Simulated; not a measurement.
# Te2, a composed functional: a self-consistent calculation at fixed positions

Program: an electronic-structure code (development build), plane waves with its own PAW datasets. The system is an isolated atom, molecule or cluster in a periodic box.

## Input

Lengths are in Å, energies in eV and positions fractional. Keys for the starting density, mixing and convergence are left out.

```yaml
crystal:
  lattice:
    - [12.307825, 0.0, 0.0]
    - [0.0, 13.615171, 0.0]
    - [0.0, 0.0, 13.726901]
  atoms:
    - { symbol: Te, position: [0.173639, 0.506936, 0.407356] }
    - { symbol: Te, position: [0.024043, 0.380497, 0.238704] }
kpoints:
  mp_grid: { grid: [1, 1, 1], shift: [0.0, 0.0, 0.0] }
magnetization:
  spin_polarized: false
scf:
  occupations: { method: fermi_dirac }
  lower_state_search: "off"
hamiltonian:
  pseudopotentials: { kind: paw }
  xc: { exchange: r2scan, correlation: pbe }
basis:
  ecutwfc: 500
```

## Result

- Free energy: -13984.6117 eV per cell, -6992.3059 eV per atom (its zero depends on the PAW datasets)
- Energy extrapolated to zero smearing: -13984.4703 eV per cell
- Valence electrons: 32
- k-points at the start of the run: 1
- Spin: not polarised

Electrons near each atom are the smooth valence density's integral over a sphere (radii in Å: Te 1.40). The spheres may overlap, only waves up to 11 Å⁻¹ are summed, and the values aren't ionic charges.

| Atom | Electrons |
|---|---|
| Te 1 | 13.77 |
| Te 2 | 13.77 |

Long-wave Fourier components of the smooth valence density, as its integral over the cell times exp(-iG·r), in electrons:

| h k l | d, Å | Re | Im |
|---|---|---|---|
| 0 0 1 | 13.727 | -11.9 | -24.0 |
| 0 1 0 | 13.615 | -26.8 | -9.90 |
| 1 0 0 | 12.308 | 22.3 | -16.0 |
| 0 1 1 | 9.667 | 1.91 | 18.0 |
| 0 1 -1 | 9.667 | 21.6 | -20.4 |
| 1 0 1 | 9.164 | -14.3 | -7.66 |
| 1 0 -1 | 9.164 | 4.80 | 29.3 |
| 1 1 0 | 9.130 | -18.7 | 5.12 |
| 1 -1 0 | 9.130 | -16.6 | 24.6 |
| 1 1 1 | 7.602 | 3.44 | 3.87 |
| 1 1 -1 | 7.602 | 5.18 | -26.7 |
| 1 -1 1 | 7.602 | 23.6 | 3.26 |
| 1 -1 -1 | 7.602 | -12.8 | -22.5 |
| 0 0 2 | 6.864 | -8.47 | 11.1 |

This state isn't known to be the ground state.
